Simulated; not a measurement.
# K4Ag2Sb2, PBE: a self-consistent calculation at fixed positions

Program: an electronic-structure code (development build), plane waves with its own PAW datasets. The cell is strained, with displaced atoms. It was generated, and needn't be a real material.

## Input

Lengths are in Å, energies in eV and positions fractional. Keys for the starting density, mixing and convergence are left out.

```yaml
crystal:
  lattice:
    - [5.307286, 4.319516, 0.023793]
    - [5.159163, -4.132977, -0.074717]
    - [0.030633, -0.074625, -6.33404]
  atoms:
    - { symbol: K, position: [0.693286, 0.994738, 0.747886] }
    - { symbol: K, position: [0.298657, 0.061608, 0.259794] }
    - { symbol: K, position: [0.972695, 0.703445, 0.228979] }
    - { symbol: K, position: [0.03044, 0.310442, 0.754539] }
    - { symbol: Ag, position: [0.512143, 0.492767, 0.996395] }
    - { symbol: Ag, position: [0.5113, 0.507062, 0.500889] }
    - { symbol: Sb, position: [0.214756, 0.778053, 0.752171] }
    - { symbol: Sb, position: [0.772054, 0.249552, 0.243264] }
kpoints:
  mp_grid: { grid: [3, 3, 3], shift: [0.0, 0.5, 0.5] }
magnetization:
  spin_polarized: false
scf:
  occupations: { method: gaussian, width: 0.263 }
  lower_state_search: "off"
hamiltonian:
  pseudopotentials: { kind: paw }
  xc: pbe
basis:
  ecutwfc: 420
```

## Result

- Free energy: -34304.3125 eV per cell, -4288.0391 eV per atom (its zero depends on the PAW datasets)
- Energy extrapolated to zero smearing: -34304.3125 eV per cell
- Valence electrons: 104
- k-points at the start of the run: 14
- Spin: not polarised

Electrons near each atom are the smooth valence density's integral over a sphere (radii in Å: K 1.40, Ag 1.40, Sb 1.40). The spheres may overlap, only waves up to 11 Å⁻¹ are summed, and the values aren't ionic charges.

| Atom | Electrons |
|---|---|
| K 1 | 7.83 |
| K 2 | 7.83 |
| K 3 | 7.84 |
| K 4 | 7.84 |
| Ag 5 | 18.02 |
| Ag 6 | 17.96 |
| Sb 7 | 13.10 |
| Sb 8 | 13.18 |

Long-wave Fourier components of the smooth valence density, as the integral over the cell of the density times exp(-iG·r), in electrons:

| h k l | d, Å | Re | Im |
|---|---|---|---|
| 1 0 0 | 6.689 | -19.7 | 2.47 |
| 0 1 0 | 6.461 | -22.5 | -2.60 |
| 0 0 1 | 6.332 | 1.38 | 0.59 |
| 1 1 0 | 5.231 | 43.5 | -2.05 |
| 1 0 -1 | 4.627 | -11.7 | 0.62 |
| 0 1 1 | 4.579 | -14.4 | 0.57 |
| 1 0 1 | 4.571 | 14.3 | 1.05 |
| 0 1 -1 | 4.468 | 12.7 | -2.44 |
| 1 -1 0 | 4.223 | 5.17 | -5.48 |
| 1 1 1 | 4.053 | -1.24 | 3.53 |
| 1 1 -1 | 4.013 | 2.23 | 0.49 |
| 1 -1 -1 | 3.553 | 16.2 | -0.03 |
| 1 -1 1 | 3.476 | -17.5 | -3.20 |
| 2 0 0 | 3.345 | 10.5 | -6.13 |

This state isn't known to be the ground state.
